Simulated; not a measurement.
# C4Y2B4, CAM-B3LYP: a self-consistent calculation at fixed positions

Program: an electronic-structure code (development build), plane waves with its own PAW datasets. The cell is a known structure type with other elements put in, at an estimated volume. It was generated, and needn't be a real material.

## Input

Lengths are in Å, energies in eV and positions fractional. Keys for the starting density, mixing and convergence are left out.

```yaml
crystal:
  lattice:
    - [3.759045, 0.0, 0.0]
    - [0.0, 3.759045, 0.0]
    - [0.0, 0.0, 7.79359]
  atoms:
    - { symbol: C, position: [0.173, 0.5, 0.25] }
    - { symbol: C, position: [0.5, 0.827, 0.75] }
    - { symbol: C, position: [0.827, 0.5, 0.25] }
    - { symbol: C, position: [0.5, 0.173, 0.75] }
    - { symbol: "Y", position: [0.0, 0.0, 0.0] }
    - { symbol: "Y", position: [0.0, 0.0, 0.5] }
    - { symbol: B, position: [0.5, 0.226, 0.25] }
    - { symbol: B, position: [0.226, 0.5, 0.75] }
    - { symbol: B, position: [0.5, 0.774, 0.25] }
    - { symbol: B, position: [0.774, 0.5, 0.75] }
kpoints:
  mp_grid: { grid: [3, 3, 2], shift: [0, 0, 0] }
magnetization:
  spin_polarized: false
scf:
  occupations: { method: fermi_dirac }
hamiltonian:
  pseudopotentials: { kind: paw }
  xc: cam_b3lyp
basis:
  ecutwfc: 420
```

## Result

The hybrid ran on the mesh above. Its free energy and density were then corrected to a 5×5×3 mesh, by adding the change that a BLYP run showed between the two meshes.

- Free energy: -9361.3885 eV per cell, -936.1388 eV per atom (its zero depends on the PAW datasets)
- Valence electrons: 50
- k-points at the start of the run: 6
- Spin: not polarised

Electrons near each atom are the smooth valence density's integral over a sphere (radii in Å: C 1.06, Y 1.40, B 1.15). The spheres may overlap, only waves up to 11 Å⁻¹ are summed, and the values aren't ionic charges.

| Atom | Electrons |
|---|---|
| C 1 | 4.68 |
| C 2 | 4.68 |
| C 3 | 4.68 |
| C 4 | 4.68 |
| Y 5 | 8.80 |
| Y 6 | 8.80 |
| B 7 | 3.60 |
| B 8 | 3.60 |
| B 9 | 3.60 |
| B 10 | 3.60 |

Long-wave Fourier components of the smooth valence density, as its integral over the cell times exp(-iG·r), in electrons:

| h k l | d, Å | Re | Im |
|---|---|---|---|
| 0 0 2 | 3.897 | -6.03 | 0.00 |
| 0 1 0 | 3.759 | 6.75 | 0.00 |
| 1 0 0 | 3.759 | 6.75 | 0.00 |
| 0 1 1 | 3.386 | 0.00 | 3.74 |
| 0 1 -1 | 3.386 | 0.00 | -3.74 |
| 1 0 1 | 3.386 | 0.00 | -3.74 |
| 1 0 -1 | 3.386 | 0.00 | 3.74 |
| 0 1 2 | 2.705 | 13.5 | 0.00 |
| 0 1 -2 | 2.705 | 13.5 | 0.00 |
| 1 0 2 | 2.705 | 13.5 | 0.00 |
| 1 0 -2 | 2.705 | 13.5 | 0.00 |
| 1 1 0 | 2.658 | 4.00 | 0.00 |
| 1 -1 0 | 2.658 | 4.00 | 0.00 |
| 1 1 2 | 2.196 | 10.3 | 0.00 |

This state isn't known to be the ground state.
